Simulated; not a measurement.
# H2O4In2, revPBE: a self-consistent calculation at fixed positions

Program: an electronic-structure code (development build), plane waves with its own PAW datasets. The cell is a known structure type with other elements put in, at an estimated volume, with no exact symmetry. It was generated, and needn't be a real material.

## Input

Lengths are in Å, energies in eV and positions fractional. Keys for the starting density, mixing and convergence are left out.

```yaml
crystal:
  lattice:
    - [5.16827205, 0.05715942, -0.00458043]
    - [0.04955306, 4.37790812, 0.01213833]
    - [-0.00284793, 0.00870499, 3.18830738]
  atoms:
    - { symbol: H, position: [0.499549, 0.206202, 0.040686] }
    - { symbol: H, position: [0.028008, 0.753272, 0.489798] }
    - { symbol: O, position: [0.599797, 0.013406, 0.023487] }
    - { symbol: O, position: [0.120904, 0.984318, 0.478939] }
    - { symbol: O, position: [0.35797, 0.475808, 0.996208] }
    - { symbol: O, position: [0.877063, 0.505668, 0.533027] }
    - { symbol: In, position: [0.006675, 0.28266, 0.021649] }
    - { symbol: In, position: [0.495717, 0.756001, 0.521456] }
kpoints:
  mp_grid: { grid: [4, 4, 6], shift: [0.0, 0.5, 0.5] }
magnetization:
  spin_polarized: false
scf:
  occupations: { method: cold, width: 0.164 }
  lower_state_search: "off"
hamiltonian:
  pseudopotentials: { kind: paw }
  xc: revpbe
basis:
  ecutwfc: 420
```

## Result

- Free energy: -13513.2869 eV per cell, -1689.1609 eV per atom (its zero depends on the PAW datasets)
- Energy extrapolated to zero smearing: -13513.2869 eV per cell
- Valence electrons: 52
- k-points at the start of the run: 48
- Spin: not polarised

Electrons near each atom are the smooth valence density's integral over a sphere (radii in Å: H 0.66, O 0.95, In 1.40). The spheres may overlap, only waves up to 11 Å⁻¹ are summed, and the values aren't ionic charges.

| Atom | Electrons |
|---|---|
| H 1 | 1.12 |
| H 2 | 0.84 |
| O 3 | 5.98 |
| O 4 | 5.87 |
| O 5 | 5.82 |
| O 6 | 5.86 |
| In 7 | 12.12 |
| In 8 | 11.90 |

Long-wave Fourier components of the smooth valence density, as the integral over the cell of the density times exp(-iG·r), in electrons:

| h k l | d, Å | Re | Im |
|---|---|---|---|
| 1 0 0 | 5.167 | 0.00 | -1.89 |
| 0 1 0 | 4.377 | -1.42 | -0.32 |
| 1 1 0 | 3.377 | -3.10 | -14.0 |
| 1 -1 0 | 3.304 | -2.84 | 13.7 |
| 0 0 1 | 3.188 | 0.09 | -0.41 |
| 1 0 -1 | 2.716 | 1.23 | 0.20 |
| 1 0 1 | 2.711 | 0.08 | -2.00 |
| 0 1 1 | 2.584 | -3.33 | -17.2 |
| 2 0 0 | 2.584 | 14.7 | -0.19 |
| 0 1 -1 | 2.570 | 0.35 | -13.3 |
| 1 1 1 | 2.322 | -2.04 | 10.1 |
| 1 1 -1 | 2.315 | -3.27 | 10.7 |
| 1 -1 -1 | 2.300 | -1.22 | 9.79 |
| 1 -1 1 | 2.288 | -0.64 | 9.37 |

This state isn't known to be the ground state.
